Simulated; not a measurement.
# H2Y2C, PBE: a self-consistent calculation at fixed positions

Program: an electronic-structure code (development build), plane waves with its own PAW datasets. The cell is strained, with displaced atoms. It was generated, and needn't be a real material.

## Input

Lengths are in Å, energies in eV and positions fractional. Keys for the starting density, mixing and convergence are left out.

```yaml
crystal:
  lattice:
    - [1.723078, 3.047928, 0.005214]
    - [-1.796739, 3.090456, -0.03295]
    - [0.062611, -0.026271, 5.983855]
  atoms:
    - { symbol: H, position: [0.326579, 0.339063, 0.607928] }
    - { symbol: H, position: [0.668457, 0.665591, 0.39442] }
    - { symbol: "Y", position: [0.323295, 0.370867, 0.220795] }
    - { symbol: "Y", position: [0.670869, 0.687112, 0.767403] }
    - { symbol: C, position: [0.991691, 0.986655, 0.013682] }
kpoints:
  mp_grid: { grid: [6, 6, 3], shift: [0.5, 0.5, 0.0] }
magnetization:
  spin_polarized: false
scf:
  occupations: { method: fermi_dirac }
  lower_state_search: "off"
hamiltonian:
  pseudopotentials: { kind: paw }
  xc: pbe
basis:
  ecutwfc: 420
```

## Result

- Free energy: -7982.4708 eV per cell, -1596.4942 eV per atom (its zero depends on the PAW datasets)
- Energy extrapolated to zero smearing: -7982.4603 eV per cell
- Valence electrons: 28
- k-points at the start of the run: 54
- Spin: not polarised

Electrons near each atom are the smooth valence density's integral over a sphere (radii in Å: H 0.66, Y 1.40, C 1.06). The spheres may overlap, only waves up to 11 Å⁻¹ are summed, and the values aren't ionic charges.

| Atom | Electrons |
|---|---|
| H 1 | 0.70 |
| H 2 | 0.70 |
| Y 3 | 9.12 |
| Y 4 | 9.02 |
| C 5 | 3.76 |

Long-wave Fourier components of the smooth valence density, as its integral over the cell times exp(-iG·r), in electrons:

| h k l | d, Å | Re | Im |
|---|---|---|---|
| 0 0 1 | 5.983 | 4.84 | -0.24 |
| 0 1 0 | 3.084 | -4.15 | 1.33 |
| 1 1 0 | 3.068 | -3.56 | 1.26 |
| 1 0 0 | 3.021 | -3.18 | 0.03 |
| 0 0 2 | 2.991 | -7.29 | -1.16 |
| 0 1 -1 | 2.767 | 9.14 | -1.12 |
| 1 1 -1 | 2.740 | -5.11 | 2.30 |
| 1 1 1 | 2.721 | 9.42 | -0.77 |
| 0 1 1 | 2.716 | -4.85 | 1.19 |
| 1 0 1 | 2.712 | -5.30 | -0.57 |
| 1 0 -1 | 2.682 | 9.42 | 0.17 |
| 0 1 -2 | 2.172 | 7.10 | -0.87 |
| 1 1 -2 | 2.151 | 1.70 | 0.03 |
| 1 0 2 | 2.141 | 1.54 | -0.02 |

This state isn't known to be the ground state.
